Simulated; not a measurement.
# W2S4Re4Co4B4, a composed functional: a self-consistent calculation at fixed positions

Program: an electronic-structure code (development build), plane waves with its own PAW datasets. The cell is a stack of two films. It was generated, and needn't be a real material.

## Input

Lengths are in Å, energies in eV and positions fractional. Keys for the starting density, mixing and convergence are left out.

```yaml
crystal:
  lattice:
    - [3.164857, 0.000682, 0.004312]
    - [-0.782031, 6.369903, 0.023034]
    - [0.016089, 0.044872, 11.790078]
  atoms:
    - { symbol: W, position: [0.964125, 0.863391, 0.059646] }
    - { symbol: W, position: [0.447473, 0.800761, 0.281063] }
    - { symbol: S, position: [0.339127, 0.599407, 0.114347] }
    - { symbol: S, position: [0.793742, 0.538667, 0.333281] }
    - { symbol: S, position: [0.548736, 0.092804, 0.159052] }
    - { symbol: S, position: [0.020779, 0.035906, 0.374309] }
    - { symbol: Re, position: [0.363695, 0.947739, 0.526855] }
    - { symbol: Re, position: [0.847404, 0.457731, 0.754574] }
    - { symbol: Re, position: [0.354002, 0.087148, 0.773349] }
    - { symbol: Re, position: [0.85512, 0.598596, 0.506953] }
    - { symbol: Co, position: [0.350273, 0.330615, 0.590876] }
    - { symbol: Co, position: [0.84428, 0.829056, 0.690469] }
    - { symbol: Co, position: [0.368576, 0.705738, 0.830933] }
    - { symbol: Co, position: [0.850434, 0.219842, 0.937585] }
    - { symbol: B, position: [0.345308, 0.385463, 0.88946] }
    - { symbol: B, position: [0.827462, 0.900669, 0.875517] }
    - { symbol: B, position: [0.340246, 0.644286, 0.646077] }
    - { symbol: B, position: [0.838123, 0.15052, 0.629101] }
kpoints:
  mp_grid: { grid: [6, 3, 2], shift: [0.5, 0.0, 0.0] }
magnetization:
  spin_polarized: false
scf:
  occupations: { method: fermi_dirac, width: 0.0101 }
  lower_state_search: "off"
hamiltonian:
  pseudopotentials: { kind: paw }
  xc: { exchange: rpw86, correlation: none }
basis:
  ecutwfc: 420
```

## Result

- Free energy: -88617.9032 eV per cell, -4923.2168 eV per atom (its zero depends on the PAW datasets)
- Energy extrapolated to zero smearing: -88617.9014 eV per cell
- Valence electrons: 192
- k-points at the start of the run: 18
- Spin: not polarised

Electrons near each atom are the smooth valence density's integral over a sphere (radii in Å: W 1.40, S 1.32, Re 1.40, Co 1.39, B 1.15). The spheres may overlap, only waves up to 11 Å⁻¹ are summed, and the values aren't ionic charges.

| Atom | Electrons |
|---|---|
| W 1 | 12.57 |
| W 2 | 12.86 |
| S 3 | 5.67 |
| S 4 | 6.01 |
| S 5 | 5.59 |
| S 6 | 5.78 |
| Re 7 | 13.98 |
| Re 8 | 14.03 |
| Re 9 | 13.98 |
| Re 10 | 14.09 |
| Co 11 | 17.57 |
| Co 12 | 17.92 |
| Co 13 | 17.65 |
| Co 14 | 17.13 |
| B 15 | 3.18 |
| B 16 | 3.26 |
| B 17 | 3.41 |
| B 18 | 3.27 |

Long-wave Fourier components of the smooth valence density, as its integral over the cell times exp(-iG·r), in electrons:

| h k l | d, Å | Re | Im |
|---|---|---|---|
| 0 0 1 | 11.790 | -11.7 | 49.6 |
| 0 1 0 | 6.370 | 10.4 | 21.5 |
| 0 0 2 | 5.895 | -8.66 | -5.01 |
| 0 1 1 | 5.622 | 18.0 | -11.7 |
| 0 1 -1 | 5.587 | -1.16 | 0.17 |
| 0 1 2 | 4.343 | 1.36 | -19.8 |
| 0 1 -2 | 4.310 | -0.40 | -14.4 |
| 0 0 3 | 3.930 | -7.83 | 5.37 |
| 0 1 3 | 3.356 | 28.9 | -11.2 |
| 0 1 -3 | 3.333 | -13.1 | -1.89 |
| 0 2 0 | 3.185 | -16.4 | 8.47 |
| 1 0 0 | 3.141 | -2.74 | 1.84 |
| 0 2 1 | 3.081 | -20.9 | -21.7 |
| 0 2 -1 | 3.069 | -12.9 | 0.44 |

This state isn't known to be the ground state.
